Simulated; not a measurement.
# Pt4Ge8, r2SCAN: a self-consistent calculation at fixed positions

Program: an electronic-structure code (development build), plane waves with its own PAW datasets. The cell is a known structure type with other elements put in, at an estimated volume. It was generated, and needn't be a real material.

## Input

Lengths are in Å, energies in eV and positions fractional. Keys for the starting density, mixing and convergence are left out.

```yaml
crystal:
  lattice:
    - [5.793271, 0.0, 0.0]
    - [0.0, 5.793271, 0.0]
    - [0.0, 0.0, 5.793271]
  atoms:
    - { symbol: Pt, position: [0.0, 0.0, 0.0] }
    - { symbol: Pt, position: [0.5, 0.0, 0.5] }
    - { symbol: Pt, position: [0.5, 0.5, 0.0] }
    - { symbol: Pt, position: [0.0, 0.5, 0.5] }
    - { symbol: Ge, position: [0.383, 0.383, 0.383] }
    - { symbol: Ge, position: [0.117, 0.617, 0.883] }
    - { symbol: Ge, position: [0.883, 0.117, 0.617] }
    - { symbol: Ge, position: [0.617, 0.883, 0.117] }
    - { symbol: Ge, position: [0.617, 0.617, 0.617] }
    - { symbol: Ge, position: [0.883, 0.383, 0.117] }
    - { symbol: Ge, position: [0.117, 0.883, 0.383] }
    - { symbol: Ge, position: [0.383, 0.117, 0.883] }
kpoints:
  mp_grid: { grid: [3, 3, 3], shift: [0.0, 0.0, 0.0] }
magnetization:
  spin_polarized: false
scf:
  occupations: { method: cold, width: 0.0158 }
  lower_state_search: "off"
hamiltonian:
  pseudopotentials: { kind: paw }
  xc: r2scan
basis:
  ecutwfc: 500
```

## Result

- Free energy: -84571.1838 eV per cell, -7047.5987 eV per atom (its zero depends on the PAW datasets)
- Energy extrapolated to zero smearing: -84571.1831 eV per cell
- Valence electrons: 184
- k-points at the start of the run: 4
- Spin: not polarised

Electrons near each atom are the smooth valence density's integral over a sphere (radii in Å: Pt 1.40, Ge 1.40). The spheres may overlap, only waves up to 11 Å⁻¹ are summed, and the values aren't ionic charges.

| Atom | Electrons |
|---|---|
| Pt 1 | 17.50 |
| Pt 2 | 17.50 |
| Pt 3 | 17.50 |
| Pt 4 | 17.50 |
| Ge 5 | 13.40 |
| Ge 6 | 13.40 |
| Ge 7 | 13.40 |
| Ge 8 | 13.40 |
| Ge 9 | 13.40 |
| Ge 10 | 13.40 |
| Ge 11 | 13.40 |
| Ge 12 | 13.40 |

Long-wave Fourier components of the smooth valence density, as the integral over the cell of the density times exp(-iG·r), in electrons:

| h k l | d, Å | Re | Im |
|---|---|---|---|
| 1 1 1 | 3.345 | 14.3 | 0.00 |
| 1 1 -1 | 3.345 | 14.3 | 0.00 |
| 1 -1 1 | 3.345 | 14.3 | 0.00 |
| 1 -1 -1 | 3.345 | 14.3 | 0.00 |
| 0 0 2 | 2.897 | 49.9 | 0.00 |
| 0 2 0 | 2.897 | 49.9 | 0.00 |
| 2 0 0 | 2.897 | 49.9 | 0.00 |
| 0 2 1 | 2.591 | 47.1 | 0.00 |
| 0 2 -1 | 2.591 | -47.1 | 0.00 |
| 1 0 2 | 2.591 | 47.1 | 0.00 |
| 1 0 -2 | 2.591 | -47.1 | 0.00 |
| 2 1 0 | 2.591 | 47.1 | 0.00 |
| 2 -1 0 | 2.591 | -47.1 | 0.00 |
| 1 2 1 | 2.365 | -32.7 | 0.00 |

This state isn't known to be the ground state.
